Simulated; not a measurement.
# Si4Tm2, r2SCAN +U: a self-consistent calculation at fixed positions

Program: an electronic-structure code (development build), plane waves with its own PAW datasets. The cell matches entry 4344491 of the Crystallography Open Database, at 1.018 times its volume per atom.

## Input

Lengths are in Å, energies in eV and positions fractional. Keys for the starting density, mixing and convergence are left out.

```yaml
crystal:
  lattice:
    - [3.79310907, 0.0, 4.09494798]
    - [-1.89655453, 3.28493306, 0.0]
    - [3.79310907, 0.0, -4.09494798]
  atoms:
    - { symbol: Si, position: [0.41665, 0.6667, 0.91665], spin: 0.0 }
    - { symbol: Si, position: [0.91665, 0.6667, 0.41665], spin: 0.0 }
    - { symbol: Si, position: [0.0833, 0.3333, 0.5833], spin: 0.0 }
    - { symbol: Si, position: [0.5833, 0.3333, 0.0833], spin: 0.0 }
    - { symbol: Tm, position: [0.0, 0.0, 0.0], spin: 2.0 }
    - { symbol: Tm, position: [0.5, 0.0, 0.5], spin: -2.0 }
kpoints:
  mp_grid: { grid: [4, 6, 4], shift: [0.0, 0.0, 0.0] }
magnetization:
  spin_polarized: true
scf:
  occupations: { method: fermi_dirac, width: 0.0809 }
hamiltonian:
  pseudopotentials: { kind: paw }
  xc: r2scan
  hubbard:
    projectors: all-electron-ortho-atomic
    sites: [{ species: Tm, l: f, u_eff: 2.35 }]
basis:
  ecutwfc: 500
```

## Result

- Free energy: -28403.7506 eV per cell, -4733.9584 eV per atom (its zero depends on the PAW datasets)
- Energy extrapolated to zero smearing: -28403.7052 eV per cell
- Valence electrons: 62
- k-points at the start of the run: 52 (the crystal's symmetry wasn't imposed)
- Spin: collinear
- Total spin moment of the cell: about 0.0 μB

Electrons near each atom are the smooth valence density's integral over a sphere (radii in Å: Si 1.40, Tm 1.40). The spheres may overlap, only waves up to 11 Å⁻¹ are summed, and the values aren't ionic charges. The spin moments are the program's own, from other spheres that don't overlap.

| Atom | Electrons | Spin moment, μB |
|---|---|---|
| Si 1 | 4.05 | 0.00 |
| Si 2 | 4.05 | 0.00 |
| Si 3 | 4.05 | 0.00 |
| Si 4 | 4.05 | 0.00 |
| Tm 5 | 20.96 | 1.58 |
| Tm 6 | 20.96 | -1.58 |

Long-wave Fourier components of the smooth valence density, as its integral over the cell times exp(-iG·r), in electrons:

| h k l | d, Å | Re | Im |
|---|---|---|---|
| 1 0 -1 | 4.095 | 28.3 | 0.00 |
| 0 1 0 | 3.285 | 30.2 | 0.00 |
| 1 0 1 | 3.285 | 30.2 | 0.00 |
| 1 -1 1 | 3.285 | 30.2 | 0.00 |
| 1 1 -1 | 2.562 | 29.6 | 0.00 |
| 1 -1 -1 | 2.562 | 29.6 | 0.00 |
| 2 0 0 | 2.562 | 29.6 | 0.00 |
| 0 0 2 | 2.562 | 29.6 | 0.00 |
| 0 1 -2 | 2.562 | 29.6 | 0.00 |
| 2 -1 0 | 2.562 | 29.6 | 0.00 |
| 2 0 -2 | 2.047 | 23.8 | 0.00 |
| 1 1 1 | 1.897 | 21.6 | 0.00 |
| 1 -2 1 | 1.897 | 21.6 | 0.00 |
| 2 -1 2 | 1.897 | 21.6 | 0.00 |

This state isn't known to be the ground state. An open f shell has many self-consistent states, and a run often ends in a higher one.
